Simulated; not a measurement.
# LuAu2, a composed functional: a self-consistent calculation at fixed positions

Program: an electronic-structure code (development build), plane waves with its own PAW datasets. The cell is a known structure type with other elements put in, at an estimated volume. It was generated, and needn't be a real material.

## Input

Lengths are in Å, energies in eV and positions fractional. Keys for the starting density, mixing and convergence are left out.

```yaml
crystal:
  lattice:
    - [0.0, 3.680697, 0.0]
    - [3.680697, 0.0, 0.0]
    - [1.840348, 1.840348, -4.475173]
  atoms:
    - { symbol: Lu, position: [0.0, 0.0, 0.0] }
    - { symbol: Au, position: [0.342, 0.342, 0.316] }
    - { symbol: Au, position: [0.658, 0.658, 0.684] }
kpoints:
  mp_grid: { grid: [3, 3, 3], shift: [0, 0, 0] }
magnetization:
  spin_polarized: false
scf:
  occupations: { method: fermi_dirac, width: 0.0207 }
hamiltonian:
  pseudopotentials: { kind: paw }
  xc: { exchange: pbesol, correlation: pbesol, exx: { coeff: 0.236 } }
basis:
  ecutwfc: 420
```

## Result

The hybrid ran on the mesh above. Its free energy and density were then corrected to a 5×5×4 mesh, by adding the change that a PBEsol run showed between the two meshes.

- Free energy: -40732.3947 eV per cell, -13577.4649 eV per atom (its zero depends on the PAW datasets)
- Valence electrons: 63
- k-points at the start of the run: 6
- Spin: not polarised

Electrons near each atom are the smooth valence density's integral over a sphere (radii in Å: Lu 1.40, Au 1.40). The spheres may overlap, only waves up to 11 Å⁻¹ are summed, and the values aren't ionic charges.

| Atom | Electrons |
|---|---|
| Lu 1 | 22.86 |
| Au 2 | 17.91 |
| Au 3 | 17.91 |

Long-wave Fourier components of the smooth valence density, as its integral over the cell times exp(-iG·r), in electrons:

| h k l | d, Å | Re | Im |
|---|---|---|---|
| 0 0 1 | 4.475 | 8.36 | 0.00 |
| 0 1 0 | 3.404 | 4.15 | 0.00 |
| 0 1 1 | 3.404 | 4.14 | 0.00 |
| 1 0 0 | 3.404 | 4.15 | 0.00 |
| 1 0 1 | 3.404 | 4.14 | 0.00 |
| 1 1 1 | 2.603 | 35.9 | 0.00 |
| 1 -1 0 | 2.603 | 35.9 | 0.00 |
| 0 1 -1 | 2.318 | 31.7 | 0.00 |
| 1 0 -1 | 2.318 | 31.7 | 0.00 |
| 0 1 2 | 2.318 | 31.7 | 0.00 |
| 1 0 2 | 2.318 | 31.7 | 0.00 |
| 1 1 0 | 2.250 | 7.30 | 0.00 |
| 1 1 2 | 2.250 | 7.30 | 0.00 |
| 1 -1 1 | 2.250 | 7.30 | 0.00 |

This state isn't known to be the ground state.
